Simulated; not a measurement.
# Ta2La2HoN6, LDA: a self-consistent calculation at fixed positions

Program: an electronic-structure code (development build), plane waves with its own PAW datasets. The cell is a crystal's, with a point defect. It was generated, and needn't be a real material.

## Input

Lengths are in Å, energies in eV and positions fractional. Keys for the starting density, mixing and convergence are left out.

```yaml
crystal:
  lattice:
    - [0.05514, 4.160754, -0.087239]
    - [4.058207, 0.05514, 0.137904]
    - [1.709988, 2.327263, -9.957629]
  atoms:
    - { symbol: Ta, position: [0.415073, 0.397815, 0.201134] }
    - { symbol: Ta, position: [0.583933, 0.583807, 0.793146] }
    - { symbol: La, position: [0.000139, 0.005196, 0.994244] }
    - { symbol: La, position: [0.797855, 0.828513, 0.365824] }
    - { symbol: Ho, position: [0.185951, 0.148502, 0.638972] }
    - { symbol: "N", position: [0.320733, 0.307762, 0.393023] }
    - { symbol: "N", position: [0.72695, 0.644248, 0.602974] }
    - { symbol: "N", position: [0.930856, 0.423417, 0.146026] }
    - { symbol: "N", position: [0.409746, 0.883602, 0.179879] }
    - { symbol: "N", position: [0.072315, 0.561299, 0.835294] }
    - { symbol: "N", position: [0.554585, 0.111355, 0.832183] }
kpoints:
  mp_grid: { grid: [5, 5, 2], shift: [0.5, 0.0, 0.0] }
magnetization:
  spin_polarized: false
scf:
  occupations: { method: fermi_dirac }
  lower_state_search: "off"
hamiltonian:
  pseudopotentials: { kind: paw }
  xc: lda
basis:
  ecutwfc: 420
```

## Result

- Free energy: -44873.5662 eV per cell, -4079.4151 eV per atom (its zero depends on the PAW datasets)
- Energy extrapolated to zero smearing: -44873.1936 eV per cell
- Valence electrons: 99
- k-points at the start of the run: 26
- Spin: not polarised

Electrons near each atom are the smooth valence density's integral over a sphere (radii in Å: Ta 1.40, La 1.40, Ho 1.40, N 1.02). The spheres may overlap, only waves up to 11 Å⁻¹ are summed, and the values aren't ionic charges.

| Atom | Electrons |
|---|---|
| Ta 1 | 11.89 |
| Ta 2 | 11.96 |
| La 3 | 8.33 |
| La 4 | 8.21 |
| Ho 5 | 18.89 |
| N 6 | 4.83 |
| N 7 | 4.85 |
| N 8 | 4.86 |
| N 9 | 4.95 |
| N 10 | 4.88 |
| N 11 | 4.96 |

Long-wave Fourier components of the smooth valence density, as its integral over the cell times exp(-iG·r), in electrons:

| h k l | d, Å | Re | Im |
|---|---|---|---|
| 0 0 1 | 9.958 | -0.37 | 8.47 |
| 0 0 2 | 4.979 | -19.2 | -9.90 |
| 1 0 1 | 4.105 | 1.61 | 9.39 |
| 1 0 0 | 4.033 | -2.88 | -9.61 |
| 0 1 0 | 4.024 | -1.12 | -9.46 |
| 0 1 1 | 3.916 | -1.66 | 7.81 |
| 1 0 2 | 3.595 | 0.88 | -2.53 |
| 0 1 -1 | 3.569 | -6.26 | 0.44 |
| 1 0 -1 | 3.455 | -2.85 | 0.85 |
| 0 1 2 | 3.355 | -1.10 | -3.16 |
| 0 0 3 | 3.319 | -1.58 | 4.16 |
| 0 1 -2 | 2.944 | 20.8 | 5.62 |
| 1 1 1 | 2.944 | 26.8 | 2.24 |
| 1 0 3 | 2.942 | 24.7 | -4.74 |

This state isn't known to be the ground state.
